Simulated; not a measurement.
# As2Ba2Co2Hg2Sb2Ca, a composed functional: a self-consistent calculation at fixed positions

Program: an electronic-structure code (development build), plane waves with its own PAW datasets. The cell is a stack of two films. It was generated, and needn't be a real material.

## Input

Lengths are in Å, energies in eV and positions fractional. Keys for the starting density, mixing and convergence are left out.

```yaml
crystal:
  lattice:
    - [4.551212, 0.040958, -0.053401]
    - [0.067025, 7.447287, 0.065763]
    - [-0.105302, 0.079246, 9.212264]
  atoms:
    - { symbol: As, position: [0.335975, 0.076852, 0.114867] }
    - { symbol: As, position: [0.822889, 0.46233, 0.34735] }
    - { symbol: Ba, position: [0.33381, 0.573231, 0.116095] }
    - { symbol: Ba, position: [0.821555, 0.95625, 0.335393] }
    - { symbol: Co, position: [0.819357, 0.269106, 0.115791], spin: 3.0 }
    - { symbol: Co, position: [0.330479, 0.27383, 0.338703], spin: 3.0 }
    - { symbol: Hg, position: [0.701575, 0.156419, 0.735408] }
    - { symbol: Hg, position: [0.225254, 0.897604, 0.903668] }
    - { symbol: Sb, position: [0.700947, 0.76338, 0.735707] }
    - { symbol: Sb, position: [0.200517, 0.287227, 0.898167] }
    - { symbol: Ca, position: [0.211427, 0.531304, 0.577744] }
kpoints:
  mp_grid: { grid: [4, 3, 2], shift: [0.0, 0.0, 0.5] }
magnetization:
  spin_polarized: true
scf:
  occupations: { method: fermi_dirac, width: 0.02 }
hamiltonian:
  pseudopotentials: { kind: paw }
  xc: { exchange: r2scan, correlation: pbe }
basis:
  ecutwfc: 500
```

## Result

- Free energy: -74390.1526 eV per cell, -6762.7411 eV per atom (its zero depends on the PAW datasets)
- Energy extrapolated to zero smearing: -74390.1502 eV per cell
- Valence electrons: 164
- k-points at the start of the run: 12
- Spin: collinear
- Total spin moment of the cell: about 4.0 μB

Electrons near each atom are the smooth valence density's integral over a sphere (radii in Å: As 1.40, Ba 1.40, Co 1.39, Hg 1.40, Sb 1.40, Ca 1.40). The spheres may overlap, only waves up to 11 Å⁻¹ are summed, and the values aren't ionic charges. The spin moments are the program's own, from other spheres that don't overlap.

| Atom | Electrons | Spin moment, μB |
|---|---|---|
| As 1 | 14.39 | 0.01 |
| As 2 | 14.17 | 0.02 |
| Ba 3 | 7.50 | -0.01 |
| Ba 4 | 7.41 | 0.01 |
| Co 5 | 16.31 | 1.86 |
| Co 6 | 16.24 | 1.89 |
| Hg 7 | 18.57 | -0.01 |
| Hg 8 | 18.72 | 0.01 |
| Sb 9 | 13.10 | 0.00 |
| Sb 10 | 13.27 | 0.00 |
| Ca 11 | 8.38 | -0.01 |

Long-wave Fourier components of the smooth valence density, as its integral over the cell times exp(-iG·r), in electrons:

| h k l | d, Å | Re | Im |
|---|---|---|---|
| 0 0 1 | 9.209 | 23.8 | -2.88 |
| 0 1 0 | 7.446 | 9.14 | -38.1 |
| 0 1 1 | 5.841 | -0.83 | 10.3 |
| 0 1 -1 | 5.740 | 46.7 | -24.9 |
| 0 0 2 | 4.605 | -24.0 | 12.4 |
| 1 0 0 | 4.550 | -2.74 | -6.17 |
| 1 0 -1 | 4.117 | 7.27 | -18.4 |
| 1 0 1 | 4.042 | -4.66 | -23.0 |
| 0 1 2 | 3.948 | -7.09 | 6.97 |
| 1 1 0 | 3.914 | -8.12 | -4.00 |
| 0 1 -2 | 3.885 | -5.30 | 7.11 |
| 1 -1 0 | 3.851 | -9.84 | -5.78 |
| 0 2 0 | 3.723 | -17.8 | 6.32 |
| 1 1 -1 | 3.616 | 22.6 | -28.9 |

This state isn't known to be the ground state.
